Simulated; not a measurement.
# Cl6Si2, PBE: a self-consistent calculation at fixed positions

Program: an electronic-structure code (development build), plane waves with its own PAW datasets. The cell is a known structure type with other elements put in, then strained and with its atoms displaced. It was generated, and needn't be a real material.

## Input

Lengths are in Å, energies in eV and positions fractional. Keys for the starting density, mixing and convergence are left out.

```yaml
crystal:
  lattice:
    - [3.13395, 5.438728, 0.017848]
    - [3.14001, -5.442242, -0.056899]
    - [2.293645, -0.047785, -6.747336]
  atoms:
    - { symbol: Cl, position: [0.787811, 0.776026, 0.718318] }
    - { symbol: Cl, position: [0.340448, 0.339306, 0.189236] }
    - { symbol: Cl, position: [0.44389, 0.140758, 0.771008] }
    - { symbol: Cl, position: [0.827596, 0.506571, 0.256923] }
    - { symbol: Cl, position: [0.560699, 0.873237, 0.237862] }
    - { symbol: Cl, position: [0.084165, 0.40726, 0.723781] }
    - { symbol: Si, position: [0.480261, 0.473683, 0.636572] }
    - { symbol: Si, position: [0.583186, 0.572189, 0.330759] }
kpoints:
  mp_grid: { grid: [4, 4, 3], shift: [0.0, 0.5, 0.5] }
magnetization:
  spin_polarized: false
scf:
  occupations: { method: fermi_dirac }
  lower_state_search: "off"
hamiltonian:
  pseudopotentials: { kind: paw }
  xc: pbe
basis:
  ecutwfc: 420
```

## Result

- Free energy: -7755.2148 eV per cell, -969.4019 eV per atom (its zero depends on the PAW datasets)
- Energy extrapolated to zero smearing: -7755.2148 eV per cell
- Valence electrons: 50
- k-points at the start of the run: 24
- Spin: not polarised

Electrons near each atom are the smooth valence density's integral over a sphere (radii in Å: Cl 1.28, Si 1.40). The spheres may overlap, only waves up to 11 Å⁻¹ are summed, and the values aren't ionic charges.

| Atom | Electrons |
|---|---|
| Cl 1 | 6.20 |
| Cl 2 | 6.32 |
| Cl 3 | 6.29 |
| Cl 4 | 6.48 |
| Cl 5 | 6.34 |
| Cl 6 | 6.16 |
| Si 7 | 4.00 |
| Si 8 | 5.15 |

Long-wave Fourier components of the smooth valence density, as its integral over the cell times exp(-iG·r), in electrons:

| h k l | d, Å | Re | Im |
|---|---|---|---|
| 0 0 1 | 6.732 | -2.36 | -0.13 |
| 1 -1 0 | 5.440 | 7.48 | -0.82 |
| 1 0 0 | 5.213 | -9.20 | 3.83 |
| 0 1 0 | 5.198 | -9.52 | -1.72 |
| 0 1 1 | 4.864 | 5.73 | 1.41 |
| 1 0 1 | 4.833 | 2.27 | 3.16 |
| 1 -1 -1 | 4.260 | -1.90 | -0.74 |
| 1 -1 1 | 4.203 | -0.62 | -0.47 |
| 1 0 -1 | 3.654 | -3.26 | -7.36 |
| 0 1 -1 | 3.630 | -0.06 | -5.65 |
| 0 0 2 | 3.366 | -22.9 | -4.94 |
| 0 1 2 | 3.303 | 2.56 | 2.99 |
| 1 0 2 | 3.280 | 1.61 | -2.99 |
| 1 1 1 | 3.115 | -6.61 | -1.81 |

This state isn't known to be the ground state.
